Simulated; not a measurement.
# Cl, a composed functional: a self-consistent calculation at fixed positions

Program: an electronic-structure code (development build), plane waves with its own PAW datasets. The system is an isolated atom, molecule or cluster in a periodic box.

## Input

Lengths are in Å, energies in eV and positions fractional. Keys for the starting density, mixing and convergence are left out.

```yaml
crystal:
  lattice:
    - [10.467525, 0.0, 0.0]
    - [0.0, 10.467525, 0.0]
    - [0.0, 0.0, 10.467525]
  atoms:
    - { symbol: Cl, position: [0.5, 0.5, 0.5], spin: 1.0 }
kpoints:
  mp_grid: { grid: [1, 1, 1], shift: [0, 0, 0] }
magnetization:
  spin_polarized: true
scf:
  occupations: { method: gaussian, width: 0.1853 }
hamiltonian:
  pseudopotentials: { kind: paw }
  xc:
    exchange: pbe
    correlation: pbe
    exx: { coeff: 0.129, omega: 0.115 }
basis:
  ecutwfc: 420
```

## Result

- Free energy: -1078.4069 eV per cell, -1078.4069 eV per atom (its zero depends on the PAW datasets)
- Energy extrapolated to zero smearing: -1078.4069 eV per cell
- Valence electrons: 7
- k-points at the start of the run: 1
- Spin: collinear
- Total spin moment of the cell: about 1.0 μB

Electrons near each atom are the smooth valence density's integral over a sphere (radii in Å: Cl 1.28). The spheres may overlap, only waves up to 11 Å⁻¹ are summed, and the values aren't ionic charges. The spin moments are the program's own, from other spheres that don't overlap.

| Atom | Electrons | Spin moment, μB |
|---|---|---|
| Cl 1 | 5.83 | 1.00 |

Long-wave Fourier components of the smooth valence density, as its integral over the cell times exp(-iG·r), in electrons:

| h k l | d, Å | Re | Im |
|---|---|---|---|
| 0 0 1 | 10.467 | -6.58 | 0.00 |
| 0 1 0 | 10.467 | -6.56 | 0.00 |
| 1 0 0 | 10.467 | -6.60 | 0.00 |
| 0 1 1 | 7.402 | 6.16 | 0.00 |
| 0 1 -1 | 7.402 | 6.18 | 0.00 |
| 1 0 1 | 7.402 | 6.15 | 0.00 |
| 1 0 -1 | 7.402 | 6.28 | 0.00 |
| 1 1 0 | 7.402 | 6.20 | 0.00 |
| 1 -1 0 | 7.402 | 6.17 | 0.00 |
| 1 1 1 | 6.043 | -5.77 | 0.00 |
| 1 1 -1 | 6.043 | -5.91 | 0.00 |
| 1 -1 1 | 6.043 | -5.76 | 0.00 |
| 1 -1 -1 | 6.043 | -5.86 | 0.00 |
| 0 0 2 | 5.234 | 5.49 | 0.00 |

This state isn't known to be the ground state.
